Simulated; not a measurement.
# Ni4Se4Ag4, r2SCAN: a self-consistent calculation at fixed positions

Program: an electronic-structure code (development build), plane waves with its own PAW datasets. The cell is a known structure type with other elements put in, at an estimated volume. It was generated, and needn't be a real material.

## Input

Lengths are in Å, energies in eV and positions fractional. Keys for the starting density, mixing and convergence are left out.

```yaml
crystal:
  lattice:
    - [1.66572, 0.0, 5.682072]
    - [0.0, 6.159546, 0.0]
    - [-6.487874, 0.0, 0.0]
  atoms:
    - { symbol: Ni, position: [0.8663, 0.5891, 0.0464] }
    - { symbol: Ni, position: [0.6337, 0.0891, 0.4536] }
    - { symbol: Ni, position: [0.1337, 0.4109, 0.9536] }
    - { symbol: Ni, position: [0.3663, 0.9109, 0.5464] }
    - { symbol: Se, position: [0.2447, 0.3648, 0.32] }
    - { symbol: Se, position: [0.2553, 0.8648, 0.18] }
    - { symbol: Se, position: [0.7553, 0.6352, 0.68] }
    - { symbol: Se, position: [0.7447, 0.1352, 0.82] }
    - { symbol: Ag, position: [0.715, 0.3543, 0.3] }
    - { symbol: Ag, position: [0.785, 0.8543, 0.2] }
    - { symbol: Ag, position: [0.285, 0.6457, 0.7] }
    - { symbol: Ag, position: [0.215, 0.1457, 0.8] }
kpoints:
  mp_grid: { grid: [3, 3, 3], shift: [0.5, 0.5, 0.0] }
magnetization:
  spin_polarized: false
scf:
  occupations: { method: fermi_dirac }
  lower_state_search: "off"
hamiltonian:
  pseudopotentials: { kind: paw }
  xc: r2scan
basis:
  ecutwfc: 500
```

## Result

- Free energy: -75698.3808 eV per cell, -6308.1984 eV per atom (its zero depends on the PAW datasets)
- Energy extrapolated to zero smearing: -75698.1825 eV per cell
- Valence electrons: 212
- k-points at the start of the run: 10
- Spin: not polarised

Electrons near each atom are the smooth valence density's integral over a sphere (radii in Å: Ni 1.38, Se 1.40, Ag 1.40). The spheres may overlap, only waves up to 11 Å⁻¹ are summed, and the values aren't ionic charges.

| Atom | Electrons |
|---|---|
| Ni 1 | 18.26 |
| Ni 2 | 18.26 |
| Ni 3 | 18.26 |
| Ni 4 | 18.26 |
| Se 5 | 14.91 |
| Se 6 | 14.91 |
| Se 7 | 14.91 |
| Se 8 | 14.91 |
| Ag 9 | 18.30 |
| Ag 10 | 18.30 |
| Ag 11 | 18.30 |
| Ag 12 | 18.30 |

Long-wave Fourier components of the smooth valence density, as its integral over the cell times exp(-iG·r), in electrons:

| h k l | d, Å | Re | Im |
|---|---|---|---|
| 1 0 -1 | 4.947 | 20.4 | 0.00 |
| 0 1 1 | 4.379 | -24.3 | 0.00 |
| 0 1 -1 | 4.379 | -24.3 | 0.00 |
| 1 1 0 | 4.176 | -27.9 | 0.00 |
| 1 -1 0 | 4.176 | -27.9 | 0.00 |
| 1 1 -1 | 3.857 | -35.5 | 0.00 |
| 1 -1 -1 | 3.857 | 35.5 | 0.00 |
| 1 0 1 | 3.709 | 63.0 | 0.00 |
| 1 1 1 | 3.178 | -6.18 | 0.00 |
| 1 -1 1 | 3.178 | 6.18 | 0.00 |
| 0 0 2 | 3.113 | -23.8 | 0.00 |
| 0 2 0 | 3.080 | 5.07 | 0.00 |
| 2 0 0 | 2.841 | -91.3 | 0.00 |
| 1 1 -2 | 2.787 | -6.92 | 0.00 |

This state isn't known to be the ground state.
